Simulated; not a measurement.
# S4Rb2Nb2, r2SCANh: a self-consistent calculation at fixed positions

Program: an electronic-structure code (development build), plane waves with its own PAW datasets. The cell is a known structure type with other elements put in, then strained and with its atoms displaced. It was generated, and needn't be a real material.

## Input

Lengths are in Å, energies in eV and positions fractional. Keys for the starting density, mixing and convergence are left out.

```yaml
crystal:
  lattice:
    - [1.755185, 3.020238, -0.023603]
    - [-1.743752, 3.013637, -0.040097]
    - [0.079979, -0.178335, 17.182357]
  atoms:
    - { symbol: S, position: [0.286911, 0.423104, 0.154083] }
    - { symbol: S, position: [0.548803, 0.765179, 0.651759] }
    - { symbol: S, position: [0.260662, 0.355195, 0.338281] }
    - { symbol: S, position: [0.694904, 0.615305, 0.828633] }
    - { symbol: Rb, position: [0.0725, 0.854421, 0.004386] }
    - { symbol: Rb, position: [0.007338, 0.053366, 0.496612] }
    - { symbol: Nb, position: [0.978036, 0.039968, 0.247436] }
    - { symbol: Nb, position: [0.943566, 0.996304, 0.753598] }
kpoints:
  mp_grid: { grid: [4, 4, 1], shift: [0, 0, 0] }
magnetization:
  spin_polarized: false
scf:
  occupations: { method: fermi_dirac }
hamiltonian:
  pseudopotentials: { kind: paw }
  xc: r2scanh
basis:
  ecutwfc: 500
```

## Result

The hybrid ran on the mesh above. Its free energy and density were then corrected to a 6×6×1 mesh, by adding the change that an r2SCAN run showed between the two meshes.

- Free energy: -19313.7796 eV per cell, -2414.2225 eV per atom (its zero depends on the PAW datasets)
- Valence electrons: 68
- k-points at the start of the run: 10
- Spin: not polarised

Electrons near each atom are the smooth valence density's integral over a sphere (radii in Å: S 1.32, Rb 1.40, Nb 1.40). The spheres may overlap, only waves up to 11 Å⁻¹ are summed, and the values aren't ionic charges.

| Atom | Electrons |
|---|---|
| S 1 | 5.48 |
| S 2 | 5.38 |
| S 3 | 5.49 |
| S 4 | 5.70 |
| Rb 5 | 7.51 |
| Rb 6 | 7.50 |
| Nb 7 | 11.25 |
| Nb 8 | 11.43 |

Long-wave Fourier components of the smooth valence density, as its integral over the cell times exp(-iG·r), in electrons:

| h k l | d, Å | Re | Im |
|---|---|---|---|
| 0 0 1 | 17.179 | 0.10 | -0.29 |
| 0 0 2 | 8.589 | -17.2 | -0.79 |
| 0 0 3 | 5.726 | -1.27 | -1.65 |
| 0 0 4 | 4.295 | 19.0 | -2.14 |
| 0 0 5 | 3.436 | 2.58 | -0.72 |
| 1 0 0 | 3.032 | 16.8 | -0.71 |
| 0 1 0 | 3.022 | 14.1 | 1.51 |
| 1 1 0 | 3.016 | 15.9 | 1.43 |
| 1 0 -1 | 2.987 | 9.25 | 1.80 |
| 0 1 -1 | 2.985 | 5.47 | 2.51 |
| 1 0 1 | 2.985 | -7.99 | -3.61 |
| 1 1 -1 | 2.982 | -3.55 | 4.26 |
| 0 1 1 | 2.966 | -10.8 | 6.15 |
| 1 1 1 | 2.960 | 5.33 | 4.05 |

This state isn't known to be the ground state.
